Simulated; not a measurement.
# SrZn2Hg2, a composed functional: a self-consistent calculation at fixed positions

Program: an electronic-structure code (development build), plane waves with its own PAW datasets. The cell is a known structure type with other elements put in, at an estimated volume. It was generated, and needn't be a real material.

## Input

Lengths are in Å, energies in eV and positions fractional. Keys for the starting density, mixing and convergence are left out.

```yaml
crystal:
  lattice:
    - [2.196529, 3.804496, 0.0]
    - [-2.196529, 3.804496, 0.0]
    - [0.0, 0.0, 7.297195]
  atoms:
    - { symbol: Sr, position: [0.0, 0.0, 0.0] }
    - { symbol: Zn, position: [0.3333, 0.3334, 0.6308] }
    - { symbol: Zn, position: [0.6667, 0.6666, 0.3692] }
    - { symbol: Hg, position: [0.3333, 0.3334, 0.2508] }
    - { symbol: Hg, position: [0.6667, 0.6666, 0.7492] }
kpoints:
  mp_grid: { grid: [3, 3, 2], shift: [0, 0, 0] }
magnetization:
  spin_polarized: false
scf:
  occupations: { method: fermi_dirac }
hamiltonian:
  pseudopotentials: { kind: paw }
  xc: { exchange: pbesol, correlation: pbesol, exx: { coeff: 0.125 } }
basis:
  ecutwfc: 420
```

## Result

The hybrid ran on the mesh above. Its free energy and density were then corrected to a 5×5×3 mesh, by adding the change that a PBEsol run showed between the two meshes.

- Free energy: -37450.6993 eV per cell, -7490.1399 eV per atom (its zero depends on the PAW datasets)
- Valence electrons: 74
- k-points at the start of the run: 8
- Spin: not polarised

Electrons near each atom are the smooth valence density's integral over a sphere (radii in Å: Sr 1.40, Zn 1.40, Hg 1.40). The spheres may overlap, only waves up to 11 Å⁻¹ are summed, and the values aren't ionic charges.

| Atom | Electrons |
|---|---|
| Sr 1 | 8.07 |
| Zn 2 | 11.19 |
| Zn 3 | 11.19 |
| Hg 4 | 18.71 |
| Hg 5 | 18.71 |

Long-wave Fourier components of the smooth valence density, as its integral over the cell times exp(-iG·r), in electrons:

| h k l | d, Å | Re | Im |
|---|---|---|---|
| 0 0 1 | 7.297 | -6.93 | 0.00 |
| 0 1 0 | 3.804 | -18.3 | 0.00 |
| 1 0 0 | 3.804 | -18.3 | 0.00 |
| 1 1 0 | 3.804 | -18.3 | 0.00 |
| 0 0 2 | 3.649 | -24.4 | 0.00 |
| 0 1 1 | 3.373 | -0.97 | 0.00 |
| 0 1 -1 | 3.373 | 23.6 | 0.00 |
| 1 0 1 | 3.373 | -0.98 | 0.00 |
| 1 0 -1 | 3.373 | 23.6 | 0.00 |
| 1 1 1 | 3.373 | 23.6 | 0.00 |
| 1 1 -1 | 3.373 | -0.98 | 0.00 |
| 0 1 2 | 2.633 | 2.24 | 0.00 |
| 0 1 -2 | 2.633 | 28.8 | 0.00 |
| 1 0 2 | 2.633 | 2.23 | 0.00 |

This state isn't known to be the ground state.
